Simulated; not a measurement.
# FeF6Cs2Na, r2SCAN: a self-consistent calculation at fixed positions

Program: an electronic-structure code (development build), plane waves with its own PAW datasets. The cell is a known structure type with other elements put in, at an estimated volume. It was generated, and needn't be a real material.

## Input

Lengths are in Å, energies in eV and positions fractional. Keys for the starting density, mixing and convergence are left out.

```yaml
crystal:
  lattice:
    - [0.0, 4.256506, 4.256506]
    - [4.256506, 0.0, 4.256506]
    - [4.256506, 4.256506, 0.0]
  atoms:
    - { symbol: Fe, position: [0.0, 0.0, 0.0] }
    - { symbol: F, position: [0.7716, 0.2284, 0.2284] }
    - { symbol: F, position: [0.2284, 0.7716, 0.2284] }
    - { symbol: F, position: [0.2284, 0.7716, 0.7716] }
    - { symbol: F, position: [0.7716, 0.2284, 0.7716] }
    - { symbol: F, position: [0.2284, 0.2284, 0.7716] }
    - { symbol: F, position: [0.7716, 0.7716, 0.2284] }
    - { symbol: Cs, position: [0.25, 0.25, 0.25] }
    - { symbol: Cs, position: [0.75, 0.75, 0.75] }
    - { symbol: Na, position: [0.5, 0.5, 0.5] }
kpoints:
  mp_grid: { grid: [4, 4, 4], shift: [0.0, 0.0, 0.0] }
magnetization:
  spin_polarized: false
scf:
  occupations: { method: fermi_dirac }
  lower_state_search: "off"
hamiltonian:
  pseudopotentials: { kind: paw }
  xc: r2scan
basis:
  ecutwfc: 500
```

## Result

- Free energy: -22214.5457 eV per cell, -2221.4546 eV per atom (its zero depends on the PAW datasets)
- Energy extrapolated to zero smearing: -22214.4119 eV per cell
- Valence electrons: 85
- k-points at the start of the run: 8
- Spin: not polarised

Electrons near each atom are the smooth valence density's integral over a sphere (radii in Å: Fe 1.40, F 0.96, Cs 1.40, Na 1.40). The spheres may overlap, only waves up to 11 Å⁻¹ are summed, and the values aren't ionic charges.

| Atom | Electrons |
|---|---|
| Fe 1 | 16.18 |
| F 2 | 6.73 |
| F 3 | 6.73 |
| F 4 | 6.73 |
| F 5 | 6.73 |
| F 6 | 6.73 |
| F 7 | 6.73 |
| Cs 8 | 6.73 |
| Cs 9 | 6.73 |
| Na 10 | 8.36 |

Long-wave Fourier components of the smooth valence density, as the integral over the cell of the density times exp(-iG·r), in electrons:

| h k l | d, Å | Re | Im |
|---|---|---|---|
| 0 0 1 | 4.915 | 11.1 | 0.00 |
| 0 1 0 | 4.915 | 11.1 | 0.00 |
| 1 0 0 | 4.915 | 11.1 | 0.00 |
| 1 1 1 | 4.915 | 11.1 | 0.00 |
| 0 1 1 | 4.256 | 23.4 | 0.00 |
| 1 0 1 | 4.256 | 23.4 | 0.00 |
| 1 1 0 | 4.256 | 23.4 | 0.00 |
| 0 1 -1 | 3.010 | 13.6 | 0.00 |
| 1 0 -1 | 3.010 | 13.6 | 0.00 |
| 1 1 2 | 3.010 | 13.6 | 0.00 |
| 1 -1 0 | 3.010 | 13.6 | 0.00 |
| 1 2 1 | 3.010 | 13.6 | 0.00 |
| 2 1 1 | 3.010 | 13.6 | 0.00 |
| 1 1 -1 | 2.567 | 2.73 | 0.00 |

This state isn't known to be the ground state. Spin polarisation was switched off, and a magnetic state may lie much lower.
